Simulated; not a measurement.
# Fe, PBE: a self-consistent calculation at fixed positions

Program: an electronic-structure code (development build), plane waves with its own PAW datasets. The cell matches entry 7204807 of the Crystallography Open Database, at 0.910 times its volume per atom.

## Input

Lengths are in Å, energies in eV and positions fractional. Keys for the starting density, mixing and convergence are left out.

```yaml
crystal:
  lattice:
    - [0.0, 1.75523, 1.75523]
    - [1.75523, 0.0, 1.75523]
    - [1.75523, 1.75523, 0.0]
  atoms:
    - { symbol: Fe, position: [0.0, 0.0, 0.0] }
kpoints:
  mp_grid: { grid: [9, 9, 9], shift: [0.0, 0.0, 0.0] }
magnetization:
  spin_polarized: false
scf:
  occupations: { method: fermi_dirac, width: 0.0577 }
  lower_state_search: "off"
hamiltonian:
  pseudopotentials: { kind: paw }
  xc: pbe
basis:
  ecutwfc: 420
```

## Result

- Free energy: -4480.3158 eV per cell, -4480.3158 eV per atom (its zero depends on the PAW datasets)
- Energy extrapolated to zero smearing: -4480.3080 eV per cell
- Valence electrons: 16
- k-points at the start of the run: 35
- Spin: not polarised

Electrons near each atom are the smooth valence density's integral over a sphere (radii in Å: Fe 1.40). The spheres may overlap, only waves up to 11 Å⁻¹ are summed, and the values aren't ionic charges.

| Atom | Electrons |
|---|---|
| Fe 1 | 16.24 |

Long-wave Fourier components of the smooth valence density, as its integral over the cell times exp(-iG·r), in electrons:

| h k l | d, Å | Re | Im |
|---|---|---|---|
| 0 1 0 | 2.027 | 8.44 | 0.00 |
| 1 0 0 | 2.027 | 8.44 | 0.00 |
| 0 0 1 | 2.027 | 8.44 | 0.00 |
| 1 1 1 | 2.027 | 8.44 | 0.00 |
| 0 1 1 | 1.755 | 7.24 | 0.00 |
| 1 0 1 | 1.755 | 7.24 | 0.00 |
| 1 1 0 | 1.755 | 7.24 | 0.00 |
| 1 -1 0 | 1.241 | 4.25 | 0.00 |
| 0 1 -1 | 1.241 | 4.25 | 0.00 |
| 1 0 -1 | 1.241 | 4.25 | 0.00 |
| 1 2 1 | 1.241 | 4.25 | 0.00 |
| 2 1 1 | 1.241 | 4.25 | 0.00 |
| 1 1 2 | 1.241 | 4.25 | 0.00 |
| 0 2 1 | 1.058 | 2.89 | 0.00 |

This state isn't known to be the ground state.
